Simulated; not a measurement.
# In2Ge4S8Re2, a composed functional +U: a self-consistent calculation at fixed positions

Program: an electronic-structure code (development build), plane waves with its own PAW datasets. The cell is a known structure type with other elements put in, at an estimated volume. It was generated, and needn't be a real material.

## Input

Lengths are in Å, energies in eV and positions fractional. Keys for the starting density, mixing and convergence are left out.

```yaml
crystal:
  lattice:
    - [0.0, 3.569367, 0.0]
    - [9.312014, -1.784684, 0.0]
    - [-4.072881, 1.784684, -9.401281]
  atoms:
    - { symbol: In, position: [0.33668, 0.10714, 0.43378] }
    - { symbol: In, position: [0.66332, 0.89286, 0.56622] }
    - { symbol: Ge, position: [0.04659, 0.31008, 0.2169] }
    - { symbol: Ge, position: [0.95341, 0.68992, 0.7831] }
    - { symbol: Ge, position: [0.70494, 0.31292, 0.90304] }
    - { symbol: Ge, position: [0.29506, 0.68708, 0.09696] }
    - { symbol: S, position: [0.2123, 0.0764, 0.6518] }
    - { symbol: S, position: [0.7877, 0.9236, 0.3482] }
    - { symbol: S, position: [0.3195, 0.5075, 0.8685] }
    - { symbol: S, position: [0.6805, 0.4925, 0.1315] }
    - { symbol: S, position: [0.1013, 0.1779, 0.9753] }
    - { symbol: S, position: [0.8987, 0.8221, 0.0247] }
    - { symbol: S, position: [0.4634, 0.139, 0.2122] }
    - { symbol: S, position: [0.5366, 0.861, 0.7878] }
    - { symbol: Re, position: [0.89602, 0.32676, 0.53472] }
    - { symbol: Re, position: [0.10398, 0.67324, 0.46528] }
kpoints:
  mp_grid: { grid: [5, 2, 2], shift: [0.5, 0.0, 0.5] }
magnetization:
  spin_polarized: false
scf:
  occupations: { method: fermi_dirac }
  lower_state_search: "off"
hamiltonian:
  pseudopotentials: { kind: paw }
  xc: { exchange: { b88: 0.29, rpbe: 0.71 }, correlation: vwn5 }
  hubbard:
    projectors: all-electron-ortho-atomic
    sites: [{ species: Re, l: d, u_eff: 1.98 }]
basis:
  ecutwfc: 420
```

## Result

- Free energy: -57996.2824 eV per cell, -3624.7677 eV per atom (its zero depends on the PAW datasets)
- Energy extrapolated to zero smearing: -57996.1004 eV per cell
- Valence electrons: 160
- k-points at the start of the run: 10
- Spin: not polarised

Electrons near each atom are the smooth valence density's integral over a sphere (radii in Å: In 1.40, Ge 1.40, S 1.32, Re 1.40). The spheres may overlap, only waves up to 11 Å⁻¹ are summed, and the values aren't ionic charges.

| Atom | Electrons |
|---|---|
| In 1 | 12.11 |
| In 2 | 12.11 |
| Ge 3 | 12.96 |
| Ge 4 | 12.96 |
| Ge 5 | 12.94 |
| Ge 6 | 12.94 |
| S 7 | 5.62 |
| S 8 | 5.62 |
| S 9 | 5.41 |
| S 10 | 5.41 |
| S 11 | 5.43 |
| S 12 | 5.43 |
| S 13 | 5.45 |
| S 14 | 5.45 |
| Re 15 | 13.32 |
| Re 16 | 13.32 |

Eigenvalues of the Hubbard occupation matrices (for one spin):

- Re 15 5d: 0.13 0.32 0.78 0.85 0.93
- Re 16 5d: 0.13 0.32 0.78 0.85 0.93

Long-wave Fourier components of the smooth valence density, as its integral over the cell times exp(-iG·r), in electrons:

| h k l | d, Å | Re | Im |
|---|---|---|---|
| 0 0 1 | 9.401 | -7.53 | 0.00 |
| 0 1 0 | 8.545 | -3.47 | 0.00 |
| 0 1 -1 | 8.134 | -7.77 | 0.00 |
| 0 1 1 | 5.352 | -31.6 | 0.00 |
| 0 1 -2 | 5.053 | -4.82 | 0.00 |
| 0 0 2 | 4.701 | 18.2 | 0.00 |
| 0 2 -1 | 4.647 | -4.17 | 0.00 |
| 0 2 0 | 4.272 | -34.1 | 0.00 |
| 0 2 -2 | 4.067 | -9.48 | 0.00 |
| 0 1 2 | 3.563 | 10.5 | 0.00 |
| 1 -1 1 | 3.486 | 18.0 | 0.00 |
| 1 0 0 | 3.486 | 18.0 | 0.00 |
| 0 1 -3 | 3.413 | -21.3 | 0.00 |
| 0 2 1 | 3.412 | -14.8 | 0.00 |

This state isn't known to be the ground state.
